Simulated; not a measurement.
# Ru2Be2Si2, a composed functional: a self-consistent calculation at fixed positions

Program: an electronic-structure code (development build), plane waves with its own PAW datasets. The cell is a known structure type with other elements put in, at an estimated volume. It was generated, and needn't be a real material.

## Input

Lengths are in Å, energies in eV and positions fractional. Keys for the starting density, mixing and convergence are left out.

```yaml
crystal:
  lattice:
    - [3.558673, 0.0, 0.0]
    - [0.0, 3.558673, 0.0]
    - [0.0, 0.0, 5.84057]
  atoms:
    - { symbol: Ru, position: [0.75, 0.25, 0.0] }
    - { symbol: Ru, position: [0.25, 0.75, 0.0] }
    - { symbol: Be, position: [0.25, 0.25, 0.676] }
    - { symbol: Be, position: [0.75, 0.75, 0.324] }
    - { symbol: Si, position: [0.25, 0.25, 0.173] }
    - { symbol: Si, position: [0.75, 0.75, 0.827] }
kpoints:
  mp_grid: { grid: [3, 3, 2], shift: [0, 0, 0] }
magnetization:
  spin_polarized: false
scf:
  occupations: { method: fermi_dirac, width: 0.0419 }
hamiltonian:
  pseudopotentials: { kind: paw }
  xc:
    exchange: pbe
    correlation: pbe
    exx: [{ coeff: 0.371, omega: 1.196 }, { coeff: 0.032 }]
basis:
  ecutwfc: 420
```

## Result

The hybrid ran on the mesh above. Its free energy and density were then corrected to a 5×5×3 mesh, by adding the change that a PBE run showed between the two meshes.

- Free energy: -13213.7734 eV per cell, -2202.2956 eV per atom (its zero depends on the PAW datasets)
- Valence electrons: 44
- k-points at the start of the run: 6
- Spin: not polarised

Electrons near each atom are the smooth valence density's integral over a sphere (radii in Å: Ru 1.40, Be 1.31, Si 1.40). The spheres may overlap, only waves up to 11 Å⁻¹ are summed, and the values aren't ionic charges.

| Atom | Electrons |
|---|---|
| Ru 1 | 17.02 |
| Ru 2 | 17.02 |
| Be 3 | 1.60 |
| Be 4 | 1.60 |
| Si 5 | 6.02 |
| Si 6 | 6.02 |

Long-wave Fourier components of the smooth valence density, as its integral over the cell times exp(-iG·r), in electrons:

| h k l | d, Å | Re | Im |
|---|---|---|---|
| 0 0 1 | 5.841 | 29.3 | 0.00 |
| 0 1 1 | 3.039 | -1.13 | 0.00 |
| 0 1 -1 | 3.039 | 1.13 | 0.00 |
| 1 0 1 | 3.039 | -1.13 | 0.00 |
| 1 0 -1 | 3.039 | 1.13 | 0.00 |
| 0 0 2 | 2.920 | 17.5 | 0.00 |
| 1 1 0 | 2.516 | 14.7 | 0.00 |
| 1 -1 0 | 2.516 | -14.7 | 0.00 |
| 1 1 1 | 2.311 | 14.2 | 0.00 |
| 1 1 -1 | 2.311 | 14.2 | 0.00 |
| 1 -1 1 | 2.311 | -14.2 | 0.00 |
| 1 -1 -1 | 2.311 | -14.2 | 0.00 |
| 0 1 2 | 2.257 | -0.78 | 0.00 |
| 0 1 -2 | 2.257 | 0.78 | 0.00 |

This state isn't known to be the ground state.
